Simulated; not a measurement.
# Be3F6, r2SCAN: a self-consistent calculation at fixed positions

Program: an electronic-structure code (development build), plane waves with its own PAW datasets. The cell is a known structure type with other elements put in, at an estimated volume, with no exact symmetry. It was generated, and needn't be a real material.

## Input

Lengths are in Å, energies in eV and positions fractional. Keys for the starting density, mixing and convergence are left out.

```yaml
crystal:
  lattice:
    - [2.50246441, 4.25810252, 0.0497424]
    - [-2.36888336, 4.18097934, 0.00471636]
    - [0.04943661, 0.03452256, 5.43101378]
  atoms:
    - { symbol: Be, position: [0.503533, 0.502189, 0.989365] }
    - { symbol: Be, position: [0.527574, 0.989486, 0.321476] }
    - { symbol: Be, position: [0.983185, 0.489127, 0.644038] }
    - { symbol: F, position: [0.188903, 0.212716, 0.501091] }
    - { symbol: F, position: [0.805488, 0.409109, 0.830976] }
    - { symbol: F, position: [0.590296, 0.175547, 0.18] }
    - { symbol: F, position: [0.790265, 0.794226, 0.49903] }
    - { symbol: F, position: [0.189346, 0.600167, 0.85188] }
    - { symbol: F, position: [0.417052, 0.804218, 0.180668] }
kpoints:
  mp_grid: { grid: [4, 4, 4], shift: [0.0, 0.5, 0.0] }
magnetization:
  spin_polarized: false
scf:
  occupations: { method: fermi_dirac }
  lower_state_search: "off"
hamiltonian:
  pseudopotentials: { kind: paw }
  xc: r2scan
basis:
  ecutwfc: 500
```

## Result

- Free energy: -5151.2995 eV per cell, -572.3666 eV per atom (its zero depends on the PAW datasets)
- Energy extrapolated to zero smearing: -5151.2995 eV per cell
- Valence electrons: 48
- k-points at the start of the run: 32
- Spin: not polarised

Electrons near each atom are the smooth valence density's integral over a sphere (radii in Å: Be 1.31, F 0.96). The spheres may overlap, only waves up to 11 Å⁻¹ are summed, and the values aren't ionic charges.

| Atom | Electrons |
|---|---|
| Be 1 | 4.27 |
| Be 2 | 7.14 |
| Be 3 | 6.16 |
| F 4 | 6.86 |
| F 5 | 6.86 |
| F 6 | 6.90 |
| F 7 | 6.87 |
| F 8 | 6.79 |
| F 9 | 6.85 |

Long-wave Fourier components of the smooth valence density, as its integral over the cell times exp(-iG·r), in electrons:

| h k l | d, Å | Re | Im |
|---|---|---|---|
| 0 0 1 | 5.430 | -0.54 | -0.96 |
| 1 0 0 | 4.276 | -3.08 | 0.76 |
| 1 1 0 | 4.218 | -6.68 | -0.50 |
| 0 1 0 | 4.161 | -2.94 | 0.57 |
| 1 0 1 | 3.396 | -6.36 | 12.7 |
| 1 1 1 | 3.351 | 13.7 | 2.05 |
| 1 0 -1 | 3.324 | -6.08 | -14.1 |
| 0 1 -1 | 3.317 | -6.97 | 13.8 |
| 1 1 -1 | 3.311 | 12.2 | 0.17 |
| 0 1 1 | 3.288 | -6.12 | -12.3 |
| 0 0 2 | 2.715 | -0.51 | 1.38 |
| 2 1 0 | 2.469 | -4.18 | -1.09 |
| 1 -1 0 | 2.434 | -6.32 | 1.28 |
| 1 2 0 | 2.402 | -5.08 | 1.26 |

This state isn't known to be the ground state.
